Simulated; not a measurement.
# B2, PBE: a self-consistent calculation at fixed positions

Program: an electronic-structure code (development build), plane waves with its own PAW datasets. The cell is a crystal's, with a point defect. It was generated, and needn't be a real material.

## Input

Lengths are in Å, energies in eV and positions fractional. Keys for the starting density, mixing and convergence are left out.

```yaml
crystal:
  lattice:
    - [1.636011, 2.841607, -0.00499]
    - [-1.676724, 2.865112, -0.003885]
    - [-0.001288, -0.005973, 3.808358]
  atoms:
    - { symbol: B, position: [0.35749, 0.307189, 0.560277] }
    - { symbol: B, position: [0.678754, 0.577243, 0.523202] }
kpoints:
  mp_grid: { grid: [6, 6, 5], shift: [0.5, 0.5, 0.5] }
magnetization:
  spin_polarized: false
scf:
  occupations: { method: fermi_dirac }
  lower_state_search: "off"
hamiltonian:
  pseudopotentials: { kind: paw }
  xc: pbe
basis:
  ecutwfc: 420
```

## Result

- Free energy: -308.3117 eV per cell, -154.1558 eV per atom (its zero depends on the PAW datasets)
- Energy extrapolated to zero smearing: -308.2930 eV per cell
- Valence electrons: 6
- k-points at the start of the run: 90
- Spin: not polarised

Electrons near each atom are the smooth valence density's integral over a sphere (radii in Å: B 1.15). The spheres may overlap, only waves up to 11 Å⁻¹ are summed, and the values aren't ionic charges.

| Atom | Electrons |
|---|---|
| B 1 | 2.58 |
| B 2 | 2.58 |

Long-wave Fourier components of the smooth valence density, as its integral over the cell times exp(-iG·r), in electrons:

| h k l | d, Å | Re | Im |
|---|---|---|---|
| 0 0 1 | 3.808 | -3.51 | 0.94 |
| 0 1 0 | 2.883 | -1.43 | -0.54 |
| 1 1 0 | 2.853 | -0.52 | -0.13 |
| 1 0 0 | 2.847 | -1.15 | 0.13 |
| 0 1 -1 | 2.300 | 0.76 | 0.55 |
| 0 1 1 | 2.297 | 1.12 | 0.11 |
| 1 1 -1 | 2.287 | 0.37 | 0.21 |
| 1 0 -1 | 2.283 | 0.66 | 0.10 |
| 1 1 1 | 2.280 | 0.22 | 0.00 |
| 1 0 1 | 2.278 | 0.81 | -0.32 |
| 0 0 2 | 1.904 | 0.99 | -0.57 |
| 1 -1 0 | 1.656 | 0.24 | -0.12 |
| 2 1 0 | 1.639 | -0.14 | -0.02 |
| 0 1 -2 | 1.589 | -0.20 | -0.24 |

This state isn't known to be the ground state.
